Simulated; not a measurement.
# Sb2La4, a composed functional: a self-consistent calculation at fixed positions

Program: an electronic-structure code (development build), plane waves with its own PAW datasets. The cell is a known structure type with other elements put in, at an estimated volume. It was generated, and needn't be a real material.

## Input

Lengths are in Å, energies in eV and positions fractional. Keys for the starting density, mixing and convergence are left out.

```yaml
crystal:
  lattice:
    - [0.0, 4.989832, 0.0]
    - [4.989832, 0.0, 0.0]
    - [2.494916, 2.494916, -8.718906]
  atoms:
    - { symbol: Sb, position: [0.1322, 0.1322, 0.7356] }
    - { symbol: La, position: [0.658, 0.658, 0.684] }
    - { symbol: La, position: [0.3238, 0.3238, 0.3524] }
    - { symbol: La, position: [0.5, 0.0, 0.0] }
    - { symbol: La, position: [0.0, 0.5, 0.0] }
    - { symbol: Sb, position: [0.8549, 0.8549, 0.2902] }
kpoints:
  mp_grid: { grid: [3, 3, 1], shift: [0, 0, 0] }
magnetization:
  spin_polarized: false
scf:
  occupations: { method: gaussian, width: 0.2565 }
hamiltonian:
  pseudopotentials: { kind: paw }
  xc:
    exchange: pbe
    correlation: pbe
    exx: { coeff: 0.46, omega: 0.299 }
basis:
  ecutwfc: 420
```

## Result

The hybrid ran on the mesh above. Its free energy and density were then corrected to a 4×4×2 mesh, by adding the change that a PBE run showed between the two meshes.

- Free energy: -38024.3920 eV per cell, -6337.3987 eV per atom (its zero depends on the PAW datasets)
- Valence electrons: 74
- k-points at the start of the run: 4
- Spin: not polarised

Electrons near each atom are the smooth valence density's integral over a sphere (radii in Å: Sb 1.40, La 1.40). The spheres may overlap, only waves up to 11 Å⁻¹ are summed, and the values aren't ionic charges.

| Atom | Electrons |
|---|---|
| Sb 1 | 13.18 |
| La 2 | 8.09 |
| La 3 | 8.03 |
| La 4 | 8.21 |
| La 5 | 8.21 |
| Sb 6 | 13.13 |

Long-wave Fourier components of the smooth valence density, as its integral over the cell times exp(-iG·r), in electrons:

| h k l | d, Å | Re | Im |
|---|---|---|---|
| 0 0 1 | 8.719 | 4.85 | 1.51 |
| 0 1 0 | 4.797 | 8.34 | 0.27 |
| 0 1 1 | 4.797 | 8.36 | -0.27 |
| 1 0 0 | 4.797 | 8.34 | 0.27 |
| 1 0 1 | 4.797 | 8.36 | -0.27 |
| 0 0 2 | 4.359 | -14.4 | 4.94 |
| 0 1 2 | 3.786 | -7.59 | 0.35 |
| 0 1 -1 | 3.786 | -7.57 | -0.35 |
| 1 0 2 | 3.786 | -7.59 | 0.35 |
| 1 0 -1 | 3.786 | -7.57 | -0.35 |
| 1 1 1 | 3.528 | 20.3 | 0.00 |
| 1 -1 0 | 3.528 | 20.2 | 0.00 |
| 1 1 0 | 3.271 | -16.6 | -0.81 |
| 1 1 2 | 3.271 | -16.6 | 0.81 |

This state isn't known to be the ground state.
